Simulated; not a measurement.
# S6Be2Cl2As4, RPBE: a self-consistent calculation at fixed positions

Program: an electronic-structure code (development build), plane waves with its own PAW datasets. The cell is a known structure type with other elements put in, at an estimated volume, with no exact symmetry. It was generated, and needn't be a real material.

## Input

Lengths are in Å, energies in eV and positions fractional. Keys for the starting density, mixing and convergence are left out.

```yaml
crystal:
  lattice:
    - [7.29896532, 0.02594037, -0.04927902]
    - [0.01335935, 3.73833915, 0.03842049]
    - [-2.38785314, 0.09305083, 10.05219875]
  atoms:
    - { symbol: S, position: [0.045076, 0.272657, 0.155766] }
    - { symbol: S, position: [0.967498, 0.764424, 0.871417] }
    - { symbol: Be, position: [0.047973, 0.276914, 0.414255] }
    - { symbol: Be, position: [0.918394, 0.763796, 0.603621] }
    - { symbol: S, position: [0.695719, 0.285649, 0.579313] }
    - { symbol: S, position: [0.334908, 0.768042, 0.416105] }
    - { symbol: S, position: [0.196426, 0.276372, 0.668611] }
    - { symbol: S, position: [0.789881, 0.720899, 0.331725] }
    - { symbol: Cl, position: [0.576872, 0.254591, 0.897917] }
    - { symbol: Cl, position: [0.402459, 0.732532, 0.095355] }
    - { symbol: As, position: [0.539005, 0.219217, 0.345595] }
    - { symbol: As, position: [0.456447, 0.796852, 0.656248] }
    - { symbol: As, position: [0.19995, 0.251755, 0.926244] }
    - { symbol: As, position: [0.81036, 0.748476, 0.082995] }
kpoints:
  mp_grid: { grid: [3, 5, 2], shift: [0.5, 0.5, 0.0] }
magnetization:
  spin_polarized: false
scf:
  occupations: { method: fermi_dirac }
  lower_state_search: "off"
hamiltonian:
  pseudopotentials: { kind: paw }
  xc: rpbe
basis:
  ecutwfc: 420
```

## Result

- Free energy: -27233.9847 eV per cell, -1945.2846 eV per atom (its zero depends on the PAW datasets)
- Energy extrapolated to zero smearing: -27233.8891 eV per cell
- Valence electrons: 114
- k-points at the start of the run: 16
- Spin: not polarised

Electrons near each atom are the smooth valence density's integral over a sphere (radii in Å: S 1.32, Be 1.31, Cl 1.28, As 1.40). The spheres may overlap, only waves up to 11 Å⁻¹ are summed, and the values aren't ionic charges.

| Atom | Electrons |
|---|---|
| S 1 | 5.18 |
| S 2 | 5.22 |
| Be 3 | 1.19 |
| Be 4 | 1.29 |
| S 5 | 5.25 |
| S 6 | 5.26 |
| S 7 | 5.17 |
| S 8 | 5.23 |
| Cl 9 | 6.18 |
| Cl 10 | 6.19 |
| As 11 | 13.75 |
| As 12 | 13.65 |
| As 13 | 13.65 |
| As 14 | 13.63 |

Long-wave Fourier components of the smooth valence density, as its integral over the cell times exp(-iG·r), in electrons:

| h k l | d, Å | Re | Im |
|---|---|---|---|
| 0 0 1 | 10.034 | 8.85 | -0.96 |
| 1 0 0 | 7.090 | -16.3 | -0.90 |
| 1 0 -1 | 6.574 | 5.02 | -1.23 |
| 1 0 1 | 5.233 | 33.9 | -2.26 |
| 0 0 2 | 5.017 | 7.05 | -0.20 |
| 1 0 -2 | 4.650 | -0.11 | 1.38 |
| 0 1 0 | 3.738 | 2.70 | -0.17 |
| 1 0 2 | 3.701 | 12.4 | -2.62 |
| 2 0 -1 | 3.624 | -17.8 | 0.21 |
| 2 0 0 | 3.545 | 3.24 | 2.19 |
| 0 1 1 | 3.526 | -1.97 | 1.81 |
| 0 1 -1 | 3.479 | -3.45 | -0.82 |
| 1 0 -3 | 3.348 | -30.6 | -3.27 |
| 0 0 3 | 3.345 | 21.2 | 0.70 |

This state isn't known to be the ground state.
